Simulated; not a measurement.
# Br2O4H4Nd2, PBE: a self-consistent calculation at fixed positions

Program: an electronic-structure code (development build), plane waves with its own PAW datasets. The cell is a known structure type with other elements put in, then strained and with its atoms displaced. It was generated, and needn't be a real material.

## Input

Lengths are in Å, energies in eV and positions fractional. Keys for the starting density, mixing and convergence are left out.

```yaml
crystal:
  lattice:
    - [6.613148, -0.028928, -0.207926]
    - [-0.018047, 4.111298, -0.008312]
    - [-3.067656, -0.000946, 6.500149]
  atoms:
    - { symbol: Br, position: [0.247716, 0.74583, 0.446981] }
    - { symbol: Br, position: [0.773892, 0.2532, 0.569736] }
    - { symbol: O, position: [0.557832, 0.755801, 0.156593] }
    - { symbol: O, position: [0.424208, 0.261112, 0.819203] }
    - { symbol: H, position: [0.695317, 0.74994, 0.290324] }
    - { symbol: H, position: [0.302657, 0.245903, 0.708798] }
    - { symbol: Nd, position: [0.317635, 0.252575, 0.128442] }
    - { symbol: Nd, position: [0.687779, 0.744037, 0.871811] }
    - { symbol: O, position: [0.104486, 0.729482, 0.920538] }
    - { symbol: O, position: [0.888584, 0.249176, 0.075349] }
    - { symbol: H, position: [0.133814, 0.731342, 0.776276] }
    - { symbol: H, position: [0.875352, 0.28183, 0.231485] }
kpoints:
  mp_grid: { grid: [3, 5, 3], shift: [0.5, 0.5, 0.5] }
magnetization:
  spin_polarized: false
scf:
  occupations: { method: fermi_dirac }
  lower_state_search: "off"
hamiltonian:
  pseudopotentials: { kind: paw }
  xc: pbe
basis:
  ecutwfc: 420
```

## Result

- Free energy: -22569.1702 eV per cell, -1880.7642 eV per atom (its zero depends on the PAW datasets)
- Energy extrapolated to zero smearing: -22568.5183 eV per cell
- Valence electrons: 70
- k-points at the start of the run: 23
- Spin: not polarised

Electrons near each atom are the smooth valence density's integral over a sphere (radii in Å: Br 1.40, O 0.95, H 0.66, Nd 1.40). The spheres may overlap, only waves up to 11 Å⁻¹ are summed, and the values aren't ionic charges.

| Atom | Electrons |
|---|---|
| Br 1 | 6.10 |
| Br 2 | 6.10 |
| O 3 | 5.81 |
| O 4 | 5.95 |
| H 5 | 1.03 |
| H 6 | 1.48 |
| Nd 7 | 11.32 |
| Nd 8 | 11.32 |
| O 9 | 5.67 |
| O 10 | 5.65 |
| H 11 | 0.71 |
| H 12 | 0.67 |

Long-wave Fourier components of the smooth valence density, as its integral over the cell times exp(-iG·r), in electrons:

| h k l | d, Å | Re | Im |
|---|---|---|---|
| 0 0 1 | 6.401 | 20.4 | 1.14 |
| 1 0 0 | 5.892 | -8.78 | -0.36 |
| 1 0 -1 | 5.864 | 4.94 | 0.05 |
| 0 1 0 | 4.111 | -1.69 | -0.06 |
| 1 0 1 | 3.595 | -7.29 | 0.81 |
| 1 0 -2 | 3.576 | 10.2 | -0.52 |
| 0 1 -1 | 3.466 | 3.53 | 1.30 |
| 0 1 1 | 3.452 | -4.99 | -0.41 |
| 1 -1 0 | 3.387 | 4.57 | 0.82 |
| 1 -1 -1 | 3.375 | 3.94 | -0.20 |
| 1 1 -1 | 3.357 | -4.35 | 0.40 |
| 1 1 0 | 3.356 | -5.18 | 0.10 |
| 2 0 -1 | 3.308 | -1.32 | 0.23 |
| 0 0 2 | 3.200 | 2.51 | -1.03 |

This state isn't known to be the ground state.
